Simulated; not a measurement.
# TeCe2O2, PBE: a self-consistent calculation at fixed positions

Program: an electronic-structure code (development build), plane waves with its own PAW datasets. The cell matches entry 1522146 of the Crystallography Open Database, at 0.992 times its volume per atom.

## Input

Lengths are in Å, energies in eV and positions fractional. Keys for the starting density, mixing and convergence are left out.

```yaml
crystal:
  lattice:
    - [0.0, 4.071277, 0.0]
    - [4.071277, 0.0, 0.0]
    - [2.035639, 2.035639, -6.45697]
  atoms:
    - { symbol: Te, position: [0.0, 0.0, 0.0] }
    - { symbol: Ce, position: [0.34138, 0.34138, 0.31724] }
    - { symbol: Ce, position: [0.65862, 0.65862, 0.68276] }
    - { symbol: O, position: [0.25, 0.75, 0.5] }
    - { symbol: O, position: [0.75, 0.25, 0.5] }
kpoints:
  mp_grid: { grid: [5, 5, 3], shift: [0.5, 0.5, 0.5] }
magnetization:
  spin_polarized: false
scf:
  occupations: { method: fermi_dirac }
  lower_state_search: "off"
hamiltonian:
  pseudopotentials: { kind: paw }
  xc: pbe
basis:
  ecutwfc: 420
```

## Result

- Free energy: -21275.2419 eV per cell, -4255.0484 eV per atom (its zero depends on the PAW datasets)
- Energy extrapolated to zero smearing: -21274.9658 eV per cell
- Valence electrons: 52
- k-points at the start of the run: 24
- Spin: not polarised

Electrons near each atom are the smooth valence density's integral over a sphere (radii in Å: Te 1.40, Ce 1.40, O 0.95). The spheres may overlap, only waves up to 11 Å⁻¹ are summed, and the values aren't ionic charges.

| Atom | Electrons |
|---|---|
| Te 1 | 14.18 |
| Ce 2 | 9.39 |
| Ce 3 | 9.39 |
| O 4 | 5.70 |
| O 5 | 5.70 |

Long-wave Fourier components of the smooth valence density, as its integral over the cell times exp(-iG·r), in electrons:

| h k l | d, Å | Re | Im |
|---|---|---|---|
| 0 0 1 | 6.457 | -5.06 | 0.00 |
| 0 1 1 | 3.883 | 4.38 | 0.00 |
| 1 0 1 | 3.883 | 4.38 | 0.00 |
| 0 1 0 | 3.883 | 4.38 | 0.00 |
| 1 0 0 | 3.883 | 4.38 | 0.00 |
| 0 0 2 | 3.228 | 12.6 | 0.00 |
| 0 1 -1 | 2.958 | 18.2 | 0.00 |
| 1 0 -1 | 2.958 | 18.2 | 0.00 |
| 0 1 2 | 2.958 | 18.2 | 0.00 |
| 1 0 2 | 2.958 | 18.2 | 0.00 |
| 1 1 1 | 2.879 | 8.80 | 0.00 |
| 1 -1 0 | 2.879 | 8.80 | 0.00 |
| 1 1 0 | 2.629 | 13.5 | 0.00 |
| 1 1 2 | 2.629 | 13.5 | 0.00 |

This state isn't known to be the ground state.
